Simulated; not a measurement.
# Al2C2Mg, PBE0: a self-consistent calculation at fixed positions

Program: an electronic-structure code (development build), plane waves with its own PAW datasets. The cell is strained, with displaced atoms. It was generated, and needn't be a real material.

## Input

Lengths are in Å, energies in eV and positions fractional. Keys for the starting density, mixing and convergence are left out.

```yaml
crystal:
  lattice:
    - [3.37932, 0.014529, 0.033522]
    - [-1.677078, 2.844501, -0.021025]
    - [0.057743, -0.00848, 5.810511]
  atoms:
    - { symbol: Al, position: [0.321509, 0.64716, 0.375919] }
    - { symbol: Al, position: [0.673448, 0.343015, 0.623581] }
    - { symbol: C, position: [0.331679, 0.671573, 0.736213] }
    - { symbol: C, position: [0.66527, 0.348017, 0.268479] }
    - { symbol: Mg, position: [0.999559, 0.014513, 0.001947] }
kpoints:
  mp_grid: { grid: [4, 4, 2], shift: [0, 0, 0] }
magnetization:
  spin_polarized: false
scf:
  occupations: { method: fermi_dirac }
hamiltonian:
  pseudopotentials: { kind: paw }
  xc: pbe0
basis:
  ecutwfc: 420
```

## Result

The hybrid ran on the mesh above. Its free energy and density were then corrected to a 6×6×3 mesh, by adding the change that a PBE run showed between the two meshes.

- Free energy: -3502.3757 eV per cell, -700.4751 eV per atom (its zero depends on the PAW datasets)
- Valence electrons: 24
- k-points at the start of the run: 20
- Spin: not polarised

Electrons near each atom are the smooth valence density's integral over a sphere (radii in Å: Al 1.40, C 1.06, Mg 1.40). The spheres may overlap, only waves up to 11 Å⁻¹ are summed, and the values aren't ionic charges.

| Atom | Electrons |
|---|---|
| Al 1 | 3.20 |
| Al 2 | 3.18 |
| C 3 | 3.96 |
| C 4 | 3.98 |
| Mg 5 | 9.07 |

Long-wave Fourier components of the smooth valence density, as its integral over the cell times exp(-iG·r), in electrons:

| h k l | d, Å | Re | Im |
|---|---|---|---|
| 0 0 1 | 5.810 | 5.34 | -0.09 |
| 1 0 0 | 2.918 | 4.12 | -0.01 |
| 0 0 2 | 2.905 | 2.20 | -0.03 |
| 1 -1 0 | 2.896 | 4.22 | 0.48 |
| 0 1 0 | 2.852 | 3.90 | -0.49 |
| 1 0 1 | 2.624 | 10.5 | -0.08 |
| 1 -1 1 | 2.611 | 3.62 | 0.34 |
| 1 0 -1 | 2.591 | 3.69 | 0.02 |
| 1 -1 -1 | 2.573 | 10.3 | 1.04 |
| 0 1 -1 | 2.563 | 10.2 | -0.71 |
| 0 1 1 | 2.557 | 3.78 | -0.42 |
| 1 0 2 | 2.075 | 6.51 | -0.15 |
| 1 -1 2 | 2.070 | 7.65 | 0.49 |
| 1 0 -2 | 2.043 | 7.65 | 0.23 |

This state isn't known to be the ground state.
